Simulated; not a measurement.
# PbNaBr3, r2SCAN: a self-consistent calculation at fixed positions

Program: an electronic-structure code (development build), plane waves with its own PAW datasets. The cell is a known structure type with other elements put in, at an estimated volume. It was generated, and needn't be a real material.

## Input

Lengths are in Å, energies in eV and positions fractional. Keys for the starting density, mixing and convergence are left out.

```yaml
crystal:
  lattice:
    - [5.292889, 0.0, 0.0]
    - [0.0, 5.292889, 0.0]
    - [0.0, 0.0, 5.292889]
  atoms:
    - { symbol: Pb, position: [0.5, 0.5, 0.5] }
    - { symbol: Na, position: [0.0, 0.0, 0.0] }
    - { symbol: Br, position: [0.0, 0.5, 0.5] }
    - { symbol: Br, position: [0.5, 0.0, 0.5] }
    - { symbol: Br, position: [0.5, 0.5, 0.0] }
kpoints:
  mp_grid: { grid: [4, 4, 4], shift: [0.0, 0.0, 0.0] }
magnetization:
  spin_polarized: false
scf:
  occupations: { method: fermi_dirac }
  lower_state_search: "off"
hamiltonian:
  pseudopotentials: { kind: paw }
  xc: r2scan
basis:
  ecutwfc: 500
```

## Result

- Free energy: -21791.7578 eV per cell, -4358.3516 eV per atom (its zero depends on the PAW datasets)
- Energy extrapolated to zero smearing: -21791.7563 eV per cell
- Valence electrons: 44
- k-points at the start of the run: 10
- Spin: not polarised

Electrons near each atom are the smooth valence density's integral over a sphere (radii in Å: Pb 1.40, Na 1.40, Br 1.40). The spheres may overlap, only waves up to 11 Å⁻¹ are summed, and the values aren't ionic charges.

| Atom | Electrons |
|---|---|
| Pb 1 | 12.24 |
| Na 2 | 8.03 |
| Br 3 | 6.25 |
| Br 4 | 6.25 |
| Br 5 | 6.25 |

Long-wave Fourier components of the smooth valence density, as its integral over the cell times exp(-iG·r), in electrons:

| h k l | d, Å | Re | Im |
|---|---|---|---|
| 0 0 1 | 5.293 | -8.65 | 0.00 |
| 0 1 0 | 5.293 | -8.65 | 0.00 |
| 1 0 0 | 5.293 | -8.65 | 0.00 |
| 0 1 1 | 3.743 | 12.1 | 0.00 |
| 0 1 -1 | 3.743 | 12.1 | 0.00 |
| 1 0 1 | 3.743 | 12.1 | 0.00 |
| 1 0 -1 | 3.743 | 12.1 | 0.00 |
| 1 1 0 | 3.743 | 12.1 | 0.00 |
| 1 -1 0 | 3.743 | 12.1 | 0.00 |
| 1 1 1 | 3.056 | 7.99 | 0.00 |
| 1 1 -1 | 3.056 | 7.99 | 0.00 |
| 1 -1 1 | 3.056 | 7.99 | 0.00 |
| 1 -1 -1 | 3.056 | 7.99 | 0.00 |
| 0 0 2 | 2.646 | 19.5 | 0.00 |

This state isn't known to be the ground state.
